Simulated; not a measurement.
# PbIn3O, PBE: a self-consistent calculation at fixed positions

Program: an electronic-structure code (development build), plane waves with its own PAW datasets. The cell is a known structure type with other elements put in, at an estimated volume. It was generated, and needn't be a real material.

## Input

Lengths are in Å, energies in eV and positions fractional. Keys for the starting density, mixing and convergence are left out.

```yaml
crystal:
  lattice:
    - [4.924882, 0.0, 0.0]
    - [0.0, 4.924882, 0.0]
    - [0.0, 0.0, 4.924882]
  atoms:
    - { symbol: Pb, position: [0.5, 0.5, 0.5] }
    - { symbol: In, position: [0.5, 0.0, 0.0] }
    - { symbol: In, position: [0.0, 0.5, 0.0] }
    - { symbol: In, position: [0.0, 0.0, 0.5] }
    - { symbol: O, position: [0.0, 0.0, 0.0] }
kpoints:
  mp_grid: { grid: [4, 4, 4], shift: [0.0, 0.0, 0.0] }
magnetization:
  spin_polarized: false
scf:
  occupations: { method: fermi_dirac }
  lower_state_search: "off"
hamiltonian:
  pseudopotentials: { kind: paw }
  xc: pbe
basis:
  ecutwfc: 420
```

## Result

- Free energy: -29265.9681 eV per cell, -5853.1936 eV per atom (its zero depends on the PAW datasets)
- Energy extrapolated to zero smearing: -29265.9163 eV per cell
- Valence electrons: 59
- k-points at the start of the run: 10
- Spin: not polarised

Electrons near each atom are the smooth valence density's integral over a sphere (radii in Å: Pb 1.40, In 1.40, O 0.95). The spheres may overlap, only waves up to 11 Å⁻¹ are summed, and the values aren't ionic charges.

| Atom | Electrons |
|---|---|
| Pb 1 | 11.96 |
| In 2 | 11.31 |
| In 3 | 11.31 |
| In 4 | 11.31 |
| O 5 | 5.54 |

Long-wave Fourier components of the smooth valence density, as its integral over the cell times exp(-iG·r), in electrons:

| h k l | d, Å | Re | Im |
|---|---|---|---|
| 0 0 1 | 4.925 | 4.93 | 0.00 |
| 0 1 0 | 4.925 | 4.93 | 0.00 |
| 1 0 0 | 4.925 | 4.93 | 0.00 |
| 0 1 1 | 3.482 | 4.97 | 0.00 |
| 0 1 -1 | 3.482 | 4.97 | 0.00 |
| 1 0 1 | 3.482 | 4.97 | 0.00 |
| 1 0 -1 | 3.482 | 4.97 | 0.00 |
| 1 1 0 | 3.482 | 4.97 | 0.00 |
| 1 -1 0 | 3.482 | 4.97 | 0.00 |
| 1 1 1 | 2.843 | -24.2 | 0.00 |
| 1 1 -1 | 2.843 | -24.2 | 0.00 |
| 1 -1 1 | 2.843 | -24.2 | 0.00 |
| 1 -1 -1 | 2.843 | -24.2 | 0.00 |
| 0 0 2 | 2.462 | 28.3 | 0.00 |

This state isn't known to be the ground state.
